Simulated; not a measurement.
# PbRb2Cl6, PBE: a self-consistent calculation at fixed positions

Program: an electronic-structure code (development build), plane waves with its own PAW datasets. The cell is strained, with displaced atoms. It was generated, and needn't be a real material.

## Input

Lengths are in Å, energies in eV and positions fractional. Keys for the starting density, mixing and convergence are left out.

```yaml
crystal:
  lattice:
    - [0.053767, 4.971491, 5.039408]
    - [5.138786, 0.150846, 4.942329]
    - [5.303418, 5.039044, -0.013787]
  atoms:
    - { symbol: Pb, position: [0.021185, 0.969181, 0.01336] }
    - { symbol: Rb, position: [0.245376, 0.233716, 0.261194] }
    - { symbol: Rb, position: [0.729153, 0.746779, 0.763043] }
    - { symbol: Cl, position: [0.737508, 0.253955, 0.235125] }
    - { symbol: Cl, position: [0.268425, 0.746966, 0.221433] }
    - { symbol: Cl, position: [0.256124, 0.708267, 0.761279] }
    - { symbol: Cl, position: [0.781435, 0.25413, 0.772742] }
    - { symbol: Cl, position: [0.246094, 0.24886, 0.766887] }
    - { symbol: Cl, position: [0.767958, 0.728049, 0.23285] }
kpoints:
  mp_grid: { grid: [3, 3, 3], shift: [0.5, 0.5, 0.5] }
magnetization:
  spin_polarized: false
scf:
  occupations: { method: fermi_dirac, width: 0.0598 }
  lower_state_search: "off"
hamiltonian:
  pseudopotentials: { kind: paw }
  xc: pbe
basis:
  ecutwfc: 420
```

## Result

- Free energy: -24928.7780 eV per cell, -2769.8642 eV per atom (its zero depends on the PAW datasets)
- Energy extrapolated to zero smearing: -24928.7780 eV per cell
- Valence electrons: 74
- k-points at the start of the run: 14
- Spin: not polarised

Electrons near each atom are the smooth valence density's integral over a sphere (radii in Å: Pb 1.40, Rb 1.40, Cl 1.28). The spheres may overlap, only waves up to 11 Å⁻¹ are summed, and the values aren't ionic charges.

| Atom | Electrons |
|---|---|
| Pb 1 | 12.18 |
| Rb 2 | 7.44 |
| Rb 3 | 7.45 |
| Cl 4 | 6.21 |
| Cl 5 | 6.31 |
| Cl 6 | 6.19 |
| Cl 7 | 6.25 |
| Cl 8 | 6.22 |
| Cl 9 | 6.22 |

Long-wave Fourier components of the smooth valence density, as the integral over the cell of the density times exp(-iG·r), in electrons:

| h k l | d, Å | Re | Im |
|---|---|---|---|
| 0 0 1 | 5.905 | 15.6 | -0.82 |
| 1 1 1 | 5.890 | 12.8 | -0.66 |
| 1 0 0 | 5.806 | 11.1 | -1.64 |
| 0 1 0 | 5.658 | 8.88 | 1.82 |
| 0 1 1 | 5.190 | 8.36 | 0.89 |
| 1 1 0 | 4.996 | 8.45 | -1.71 |
| 1 0 1 | 4.926 | 8.77 | -0.98 |
| 1 1 2 | 3.653 | 10.8 | -1.23 |
| 1 0 -1 | 3.640 | 9.85 | -0.02 |
| 1 2 1 | 3.560 | 9.79 | -1.62 |
| 2 1 1 | 3.539 | 10.3 | 4.12 |
| 1 -1 0 | 3.498 | 9.43 | -1.42 |
| 0 1 -1 | 3.478 | 9.27 | 4.14 |
| 0 1 2 | 3.156 | 11.7 | 0.46 |

This state isn't known to be the ground state.
